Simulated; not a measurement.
# SrLaS2, PBE: a self-consistent calculation at fixed positions

Program: an electronic-structure code (development build), plane waves with its own PAW datasets. The cell is a known structure type with other elements put in, then strained and with its atoms displaced. It was generated, and needn't be a real material.

## Input

Lengths are in Å, energies in eV and positions fractional. Keys for the starting density, mixing and convergence are left out.

```yaml
crystal:
  lattice:
    - [4.063021, 0.0338, -0.005689]
    - [-2.002239, 3.552992, -0.063559]
    - [-2.03173, 1.0386, 7.145647]
  atoms:
    - { symbol: Sr, position: [0.012768, 0.977726, 0.015628] }
    - { symbol: La, position: [0.499207, 0.473095, 0.484557] }
    - { symbol: S, position: [0.240968, 0.788961, 0.691692] }
    - { symbol: S, position: [0.785683, 0.237262, 0.307894] }
kpoints:
  mp_grid: { grid: [5, 5, 3], shift: [0.0, 0.5, 0.0] }
magnetization:
  spin_polarized: false
scf:
  occupations: { method: fermi_dirac }
  lower_state_search: "off"
hamiltonian:
  pseudopotentials: { kind: paw }
  xc: pbe
basis:
  ecutwfc: 420
```

## Result

- Free energy: -11605.5258 eV per cell, -2901.3815 eV per atom (its zero depends on the PAW datasets)
- Energy extrapolated to zero smearing: -11605.4910 eV per cell
- Valence electrons: 33
- k-points at the start of the run: 38
- Spin: not polarised

Electrons near each atom are the smooth valence density's integral over a sphere (radii in Å: Sr 1.40, La 1.40, S 1.32). The spheres may overlap, only waves up to 11 Å⁻¹ are summed, and the values aren't ionic charges.

| Atom | Electrons |
|---|---|
| Sr 1 | 8.02 |
| La 2 | 8.44 |
| S 3 | 5.42 |
| S 4 | 5.54 |

Long-wave Fourier components of the smooth valence density, as its integral over the cell times exp(-iG·r), in electrons:

| h k l | d, Å | Re | Im |
|---|---|---|---|
| 0 0 1 | 7.161 | -4.37 | -1.68 |
| 0 0 2 | 3.581 | 5.43 | -0.11 |
| 0 1 0 | 3.541 | 1.43 | -0.18 |
| 1 0 0 | 3.496 | 1.25 | -0.57 |
| 1 -1 -1 | 3.451 | 0.89 | 0.67 |
| 1 0 -1 | 3.397 | 3.83 | 0.17 |
| 1 -1 0 | 3.349 | 3.73 | -1.91 |
| 0 1 1 | 3.349 | 3.60 | 2.04 |
| 0 1 -1 | 3.024 | 13.4 | 0.99 |
| 1 0 1 | 2.937 | 12.8 | -0.78 |
| 1 -1 -2 | 2.914 | 12.7 | -1.46 |
| 1 0 -2 | 2.768 | 3.28 | 0.89 |
| 1 -1 1 | 2.738 | 3.29 | -1.02 |
| 0 1 2 | 2.696 | 3.26 | -1.58 |

This state isn't known to be the ground state.
